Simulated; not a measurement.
# Ge4N4C2, PBEsol: a self-consistent calculation at fixed positions

Program: an electronic-structure code (development build), plane waves with its own PAW datasets. The cell is a known structure type with other elements put in, at an estimated volume. It was generated, and needn't be a real material.

## Input

Lengths are in Å, energies in eV and positions fractional. Keys for the starting density, mixing and convergence are left out.

```yaml
crystal:
  lattice:
    - [4.594767, 2.83742, 0.0]
    - [4.594767, -2.83742, 0.0]
    - [0.0, 0.0, -5.038687]
  atoms:
    - { symbol: Ge, position: [0.317, 0.031, 0.647] }
    - { symbol: Ge, position: [0.683, 0.969, 0.147] }
    - { symbol: Ge, position: [0.969, 0.683, 0.647] }
    - { symbol: Ge, position: [0.031, 0.317, 0.147] }
    - { symbol: "N", position: [0.343, 0.059, 0.303] }
    - { symbol: "N", position: [0.657, 0.941, 0.803] }
    - { symbol: "N", position: [0.941, 0.657, 0.303] }
    - { symbol: "N", position: [0.059, 0.343, 0.803] }
    - { symbol: C, position: [0.27, 0.73, 0.77] }
    - { symbol: C, position: [0.73, 0.27, 0.27] }
kpoints:
  mp_grid: { grid: [4, 4, 4], shift: [0.0, 0.0, 0.5] }
magnetization:
  spin_polarized: false
scf:
  occupations: { method: fermi_dirac }
  lower_state_search: "off"
hamiltonian:
  pseudopotentials: { kind: paw }
  xc: pbesol
basis:
  ecutwfc: 420
```

## Result

- Free energy: -19011.2734 eV per cell, -1901.1273 eV per atom (its zero depends on the PAW datasets)
- Energy extrapolated to zero smearing: -19011.1807 eV per cell
- Valence electrons: 84
- k-points at the start of the run: 14
- Spin: not polarised

Electrons near each atom are the smooth valence density's integral over a sphere (radii in Å: Ge 1.40, N 1.02, C 1.06). The spheres may overlap, only waves up to 11 Å⁻¹ are summed, and the values aren't ionic charges.

| Atom | Electrons |
|---|---|
| Ge 1 | 14.61 |
| Ge 2 | 14.61 |
| Ge 3 | 14.61 |
| Ge 4 | 14.61 |
| N 5 | 5.20 |
| N 6 | 5.20 |
| N 7 | 5.20 |
| N 8 | 5.20 |
| C 9 | 3.64 |
| C 10 | 3.64 |

Long-wave Fourier components of the smooth valence density, as its integral over the cell times exp(-iG·r), in electrons:

| h k l | d, Å | Re | Im |
|---|---|---|---|
| 0 1 0 | 4.828 | 15.8 | 0.00 |
| 1 0 0 | 4.828 | 15.8 | 0.00 |
| 1 1 0 | 4.595 | -34.0 | 0.00 |
| 0 1 1 | 3.486 | -13.6 | -9.43 |
| 0 1 -1 | 3.486 | 13.6 | -9.43 |
| 1 0 1 | 3.486 | 13.6 | 9.43 |
| 1 0 -1 | 3.486 | -13.6 | 9.43 |
| 1 -1 0 | 2.837 | -15.5 | 0.00 |
| 1 2 0 | 2.696 | -29.0 | 0.00 |
| 2 1 0 | 2.696 | -29.0 | 0.00 |
| 0 0 2 | 2.519 | -22.7 | -25.0 |
| 1 -1 1 | 2.472 | 15.1 | 24.1 |
| 1 -1 -1 | 2.472 | -15.1 | 24.1 |
| 0 2 0 | 2.414 | 2.81 | 0.00 |

This state isn't known to be the ground state.
